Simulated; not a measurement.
# Cd2Fe4Pd8, r2SCAN: a self-consistent calculation at fixed positions

Program: an electronic-structure code (development build), plane waves with its own PAW datasets. The cell is a known structure type with other elements put in, at an estimated volume. It was generated, and needn't be a real material.

## Input

Lengths are in Å, energies in eV and positions fractional. Keys for the starting density, mixing and convergence are left out.

```yaml
crystal:
  lattice:
    - [0.0, 4.918258, 4.918258]
    - [4.918258, 0.0, 4.918258]
    - [4.918258, 4.918258, 0.0]
  atoms:
    - { symbol: Cd, position: [0.125, 0.125, 0.125] }
    - { symbol: Cd, position: [0.875, 0.875, 0.875] }
    - { symbol: Fe, position: [0.5, 0.5, 0.5] }
    - { symbol: Fe, position: [0.0, 0.5, 0.5] }
    - { symbol: Fe, position: [0.5, 0.5, 0.0] }
    - { symbol: Fe, position: [0.5, 0.0, 0.5] }
    - { symbol: Pd, position: [0.2605, 0.2605, 0.2605] }
    - { symbol: Pd, position: [0.2815, 0.7395, 0.7395] }
    - { symbol: Pd, position: [0.2605, 0.2605, 0.7185] }
    - { symbol: Pd, position: [0.7395, 0.2815, 0.7395] }
    - { symbol: Pd, position: [0.7185, 0.2605, 0.2605] }
    - { symbol: Pd, position: [0.7395, 0.7395, 0.7395] }
    - { symbol: Pd, position: [0.2605, 0.7185, 0.2605] }
    - { symbol: Pd, position: [0.7395, 0.7395, 0.2815] }
kpoints:
  mp_grid: { grid: [3, 3, 3], shift: [0.0, 0.0, 0.0] }
magnetization:
  spin_polarized: false
scf:
  occupations: { method: fermi_dirac }
  lower_state_search: "off"
hamiltonian:
  pseudopotentials: { kind: paw }
  xc: r2scan
basis:
  ecutwfc: 500
```

## Result

- Free energy: -90347.6078 eV per cell, -6453.4006 eV per atom (its zero depends on the PAW datasets)
- Energy extrapolated to zero smearing: -90347.1931 eV per cell
- Valence electrons: 248
- k-points at the start of the run: 4
- Spin: not polarised

Electrons near each atom are the smooth valence density's integral over a sphere (radii in Å: Cd 1.40, Fe 1.40, Pd 1.40). The spheres may overlap, only waves up to 11 Å⁻¹ are summed, and the values aren't ionic charges.

| Atom | Electrons |
|---|---|
| Cd 1 | 19.51 |
| Cd 2 | 19.51 |
| Fe 3 | 16.16 |
| Fe 4 | 16.16 |
| Fe 5 | 16.16 |
| Fe 6 | 16.16 |
| Pd 7 | 17.56 |
| Pd 8 | 17.56 |
| Pd 9 | 17.56 |
| Pd 10 | 17.56 |
| Pd 11 | 17.56 |
| Pd 12 | 17.56 |
| Pd 13 | 17.56 |
| Pd 14 | 17.56 |

Long-wave Fourier components of the smooth valence density, as its integral over the cell times exp(-iG·r), in electrons:

| h k l | d, Å | Re | Im |
|---|---|---|---|
| 0 0 1 | 5.679 | -16.4 | 0.00 |
| 0 1 0 | 5.679 | -16.4 | 0.00 |
| 1 0 0 | 5.679 | -16.4 | 0.00 |
| 1 1 1 | 5.679 | 16.4 | 0.00 |
| 1 2 1 | 3.478 | -31.2 | 0.00 |
| 2 1 1 | 3.478 | -31.2 | 0.00 |
| 0 1 -1 | 3.478 | 31.2 | 0.00 |
| 1 0 -1 | 3.478 | 31.2 | 0.00 |
| 1 1 2 | 3.478 | -31.2 | 0.00 |
| 1 -1 0 | 3.478 | 31.2 | 0.00 |
| 0 1 2 | 2.966 | -38.4 | 0.00 |
| 0 2 1 | 2.966 | -38.4 | 0.00 |
| 1 0 2 | 2.966 | -38.4 | 0.00 |
| 1 1 -1 | 2.966 | 38.4 | 0.00 |

This state isn't known to be the ground state.
